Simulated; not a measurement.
# BPd3Lu, r2SCAN: a self-consistent calculation at fixed positions

Program: an electronic-structure code (development build), plane waves with its own PAW datasets. The cell is a known structure type with other elements put in, then strained and with its atoms displaced. It was generated, and needn't be a real material.

## Input

Lengths are in Å, energies in eV and positions fractional. Keys for the starting density, mixing and convergence are left out.

```yaml
crystal:
  lattice:
    - [4.049221, -0.039001, 0.04791]
    - [-0.039001, 4.168676, -0.024549]
    - [0.04791, -0.024549, 4.131446]
  atoms:
    - { symbol: B, position: [0.480099, 0.472973, 0.505295] }
    - { symbol: Pd, position: [0.040863, 0.514605, 0.50992] }
    - { symbol: Pd, position: [0.500544, 0.023605, 0.496455] }
    - { symbol: Pd, position: [0.457555, 0.524107, 0.965458] }
    - { symbol: Lu, position: [0.965777, 0.993739, 0.014326] }
kpoints:
  mp_grid: { grid: [5, 4, 4], shift: [0.5, 0.5, 0.0] }
magnetization:
  spin_polarized: false
scf:
  occupations: { method: gaussian, width: 0.0356 }
  lower_state_search: "off"
hamiltonian:
  pseudopotentials: { kind: paw }
  xc: r2scan
basis:
  ecutwfc: 500
```

## Result

- Free energy: -35858.9608 eV per cell, -7171.7922 eV per atom (its zero depends on the PAW datasets)
- Energy extrapolated to zero smearing: -35858.9605 eV per cell
- Valence electrons: 82
- k-points at the start of the run: 40
- Spin: not polarised

Electrons near each atom are the smooth valence density's integral over a sphere (radii in Å: B 1.15, Pd 1.40, Lu 1.40). The spheres may overlap, only waves up to 11 Å⁻¹ are summed, and the values aren't ionic charges.

| Atom | Electrons |
|---|---|
| B 1 | 3.99 |
| Pd 2 | 17.94 |
| Pd 3 | 17.82 |
| Pd 4 | 17.84 |
| Lu 5 | 22.94 |

Long-wave Fourier components of the smooth valence density, as its integral over the cell times exp(-iG·r), in electrons:

| h k l | d, Å | Re | Im |
|---|---|---|---|
| 0 1 0 | 4.168 | 3.91 | 1.80 |
| 0 0 1 | 4.130 | 3.47 | 1.90 |
| 1 0 0 | 4.048 | 3.45 | -3.25 |
| 0 1 -1 | 2.951 | 7.55 | 8.32 |
| 1 -1 0 | 2.931 | 5.78 | 7.78 |
| 1 0 1 | 2.925 | 8.54 | 0.72 |
| 0 1 1 | 2.917 | 6.69 | -1.71 |
| 1 1 0 | 2.877 | 6.87 | 11.5 |
| 1 0 -1 | 2.858 | 6.13 | 6.57 |
| 1 -1 1 | 2.419 | 40.1 | 6.42 |
| 1 1 1 | 2.370 | 40.0 | 0.23 |
| 1 -1 -1 | 2.363 | 40.6 | 5.81 |
| 1 1 -1 | 2.351 | 39.8 | -0.62 |
| 0 2 0 | 2.084 | 36.3 | -4.82 |

This state isn't known to be the ground state.
